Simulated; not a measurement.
# Se4Pt2I2, r2SCAN: a self-consistent calculation at fixed positions

Program: an electronic-structure code (development build), plane waves with its own PAW datasets. The cell is a known structure type with other elements put in, then strained and with its atoms displaced. It was generated, and needn't be a real material.

## Input

Lengths are in Å, energies in eV and positions fractional. Keys for the starting density, mixing and convergence are left out.

```yaml
crystal:
  lattice:
    - [3.94144, 0.041382, -0.001088]
    - [0.128338, 12.100988, -0.018775]
    - [-0.001272, -0.007076, 4.62935]
  atoms:
    - { symbol: Se, position: [0.539943, 0.087555, 0.167634] }
    - { symbol: Se, position: [0.425952, 0.407284, 0.243725] }
    - { symbol: Se, position: [0.51811, 0.932233, 0.817525] }
    - { symbol: Se, position: [0.540643, 0.562096, 0.764108] }
    - { symbol: Pt, position: [0.980793, 0.031538, 0.441913] }
    - { symbol: Pt, position: [0.001475, 0.500962, 0.464573] }
    - { symbol: I, position: [0.017107, 0.281803, 0.759604] }
    - { symbol: I, position: [0.03959, 0.761088, 0.251066] }
kpoints:
  mp_grid: { grid: [5, 2, 4], shift: [0.5, 0.0, 0.0] }
magnetization:
  spin_polarized: false
scf:
  occupations: { method: gaussian, width: 0.1567 }
  lower_state_search: "off"
hamiltonian:
  pseudopotentials: { kind: paw }
  xc: r2scan
basis:
  ecutwfc: 500
```

## Result

- Free energy: -62040.9144 eV per cell, -7755.1143 eV per atom (its zero depends on the PAW datasets)
- Energy extrapolated to zero smearing: -62040.8800 eV per cell
- Valence electrons: 134
- k-points at the start of the run: 22
- Spin: not polarised

Electrons near each atom are the smooth valence density's integral over a sphere (radii in Å: Se 1.40, Pt 1.40, I 1.40). The spheres may overlap, only waves up to 11 Å⁻¹ are summed, and the values aren't ionic charges.

| Atom | Electrons |
|---|---|
| Se 1 | 15.12 |
| Se 2 | 15.01 |
| Se 3 | 14.74 |
| Se 4 | 14.88 |
| Pt 5 | 16.89 |
| Pt 6 | 17.08 |
| I 7 | 14.99 |
| I 8 | 14.96 |

Long-wave Fourier components of the smooth valence density, as its integral over the cell times exp(-iG·r), in electrons:

| h k l | d, Å | Re | Im |
|---|---|---|---|
| 0 1 0 | 12.099 | -2.39 | -7.32 |
| 0 2 0 | 6.050 | 33.7 | 2.57 |
| 0 0 1 | 4.629 | -12.9 | -7.74 |
| 0 1 -1 | 4.328 | 7.68 | 5.89 |
| 0 1 1 | 4.319 | 11.2 | -4.56 |
| 0 3 0 | 4.033 | 2.09 | -10.5 |
| 1 0 0 | 3.941 | 2.79 | -0.76 |
| 1 1 0 | 3.771 | -4.08 | 7.49 |
| 1 -1 0 | 3.724 | -1.72 | 7.09 |
| 0 2 -1 | 3.682 | -14.1 | 2.97 |
| 0 2 1 | 3.671 | -19.7 | 3.24 |
| 1 2 0 | 3.334 | -12.7 | 7.96 |
| 1 -2 0 | 3.271 | -31.7 | 6.27 |
| 0 3 -1 | 3.046 | 63.4 | 1.05 |

This state isn't known to be the ground state.
